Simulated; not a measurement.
# Fe2F4, r2SCAN: a self-consistent calculation at fixed positions

Program: an electronic-structure code (development build), plane waves with its own PAW datasets. The cell is a known structure type with other elements put in, at an estimated volume. It was generated, and needn't be a real material.

## Input

Lengths are in Å, energies in eV and positions fractional. Keys for the starting density, mixing and convergence are left out.

```yaml
crystal:
  lattice:
    - [5.00502678, 0.0, 0.0]
    - [0.0, 5.00502678, 0.0]
    - [0.0, 0.0, 3.29006275]
  atoms:
    - { symbol: Fe, position: [0.0, 0.0, 0.0], spin: 4.0 }
    - { symbol: Fe, position: [0.5, 0.5, 0.5], spin: -4.0 }
    - { symbol: F, position: [0.304, 0.304, 0.0] }
    - { symbol: F, position: [0.696, 0.696, 0.0] }
    - { symbol: F, position: [0.804, 0.196, 0.5] }
    - { symbol: F, position: [0.196, 0.804, 0.5] }
kpoints:
  mp_grid: { grid: [4, 4, 6], shift: [0.0, 0.0, 0.0] }
magnetization:
  spin_polarized: true
scf:
  occupations: { method: fermi_dirac }
hamiltonian:
  pseudopotentials: { kind: paw }
  xc: r2scan
basis:
  ecutwfc: 500
```

## Result

- Free energy: -12212.9563 eV per cell, -2035.4927 eV per atom (its zero depends on the PAW datasets)
- Energy extrapolated to zero smearing: -12212.9533 eV per cell
- Valence electrons: 60
- k-points at the start of the run: 28
- Spin: collinear
- Total spin moment of the cell: about 0.0 μB

Electrons near each atom are the smooth valence density's integral over a sphere (radii in Å: Fe 1.40, F 0.96). The spheres may overlap, only waves up to 11 Å⁻¹ are summed, and the values aren't ionic charges. The spin moments are the program's own, from other spheres that don't overlap.

| Atom | Electrons | Spin moment, μB |
|---|---|---|
| Fe 1 | 14.98 | 3.53 |
| Fe 2 | 14.98 | -3.53 |
| F 3 | 6.73 | -0.02 |
| F 4 | 6.73 | -0.02 |
| F 5 | 6.73 | 0.02 |
| F 6 | 6.73 | 0.02 |

Long-wave Fourier components of the smooth valence density, as its integral over the cell times exp(-iG·r), in electrons:

| h k l | d, Å | Re | Im |
|---|---|---|---|
| 1 1 0 | 3.539 | 26.9 | 0.00 |
| 1 -1 0 | 3.539 | 26.9 | 0.00 |
| 0 1 1 | 2.749 | 14.5 | 0.00 |
| 0 1 -1 | 2.749 | 14.5 | 0.00 |
| 1 0 1 | 2.749 | 14.5 | 0.00 |
| 1 0 -1 | 2.749 | 14.5 | 0.00 |
| 0 2 0 | 2.502 | 5.09 | 0.00 |
| 2 0 0 | 2.502 | 5.09 | 0.00 |
| 1 1 1 | 2.410 | -16.8 | 0.00 |
| 1 1 -1 | 2.410 | -16.8 | 0.00 |
| 1 -1 1 | 2.410 | 16.8 | 0.00 |
| 1 -1 -1 | 2.410 | 16.8 | 0.00 |
| 1 2 0 | 2.238 | 10.8 | 0.00 |
| 1 -2 0 | 2.238 | -10.8 | 0.00 |

This state isn't known to be the ground state.
